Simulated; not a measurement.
# FeCl2N2H4, r2SCAN: a self-consistent calculation at fixed positions

Program: an electronic-structure code (development build), plane waves with its own PAW datasets. The cell is a known structure type with other elements put in, then strained and with its atoms displaced. It was generated, and needn't be a real material.

## Input

Lengths are in Å, energies in eV and positions fractional. Keys for the starting density, mixing and convergence are left out.

```yaml
crystal:
  lattice:
    - [3.660919, 4.253758, -0.002008]
    - [3.660339, -4.253259, -0.000158]
    - [0.516166, 0.000814, -3.584306]
  atoms:
    - { symbol: Fe, position: [0.000231, 0.965071, 0.980843] }
    - { symbol: Cl, position: [0.26263, 0.280726, 0.442429] }
    - { symbol: Cl, position: [0.782595, 0.756437, 0.543122] }
    - { symbol: "N", position: [0.245025, 0.776898, 0.9687] }
    - { symbol: "N", position: [0.755199, 0.237669, 0.975222] }
    - { symbol: H, position: [0.419391, 0.766066, 0.932653] }
    - { symbol: H, position: [0.227605, 0.57433, 0.102907] }
    - { symbol: H, position: [0.568188, 0.221974, 0.107382] }
    - { symbol: H, position: [0.760257, 0.443759, 0.860011] }
kpoints:
  mp_grid: { grid: [3, 3, 5], shift: [0.0, 0.0, 0.5] }
magnetization:
  spin_polarized: false
scf:
  occupations: { method: fermi_dirac }
  lower_state_search: "off"
hamiltonian:
  pseudopotentials: { kind: paw }
  xc: r2scan
basis:
  ecutwfc: 500
```

## Result

- Free energy: -7484.9985 eV per cell, -831.6665 eV per atom (its zero depends on the PAW datasets)
- Energy extrapolated to zero smearing: -7484.9546 eV per cell
- Valence electrons: 44
- k-points at the start of the run: 23
- Spin: not polarised

Electrons near each atom are the smooth valence density's integral over a sphere (radii in Å: Fe 1.40, Cl 1.28, N 1.02, H 0.66). The spheres may overlap, only waves up to 11 Å⁻¹ are summed, and the values aren't ionic charges.

| Atom | Electrons |
|---|---|
| Fe 1 | 15.52 |
| Cl 2 | 6.16 |
| Cl 3 | 6.22 |
| N 4 | 5.10 |
| N 5 | 4.84 |
| H 6 | 1.01 |
| H 7 | 0.73 |
| H 8 | 0.83 |
| H 9 | 0.72 |

Long-wave Fourier components of the smooth valence density, as its integral over the cell times exp(-iG·r), in electrons:

| h k l | d, Å | Re | Im |
|---|---|---|---|
| 1 0 0 | 5.516 | 13.9 | -0.23 |
| 0 1 0 | 5.516 | 12.8 | 3.10 |
| 1 -1 0 | 4.253 | 12.7 | -3.57 |
| 1 1 0 | 3.623 | 12.1 | 4.66 |
| 0 0 1 | 3.584 | 13.5 | 2.43 |
| 1 0 1 | 3.167 | 7.89 | 1.63 |
| 0 1 1 | 3.166 | 9.02 | 4.16 |
| 0 1 -1 | 2.867 | 14.0 | 0.81 |
| 1 0 -1 | 2.866 | 12.4 | -1.92 |
| 2 0 0 | 2.758 | -1.72 | 1.68 |
| 0 2 0 | 2.758 | -2.56 | 6.48 |
| 1 1 1 | 2.752 | 23.7 | 3.24 |
| 1 -1 1 | 2.741 | -1.51 | -2.40 |
| 1 -1 -1 | 2.740 | -3.02 | -2.38 |

This state isn't known to be the ground state.
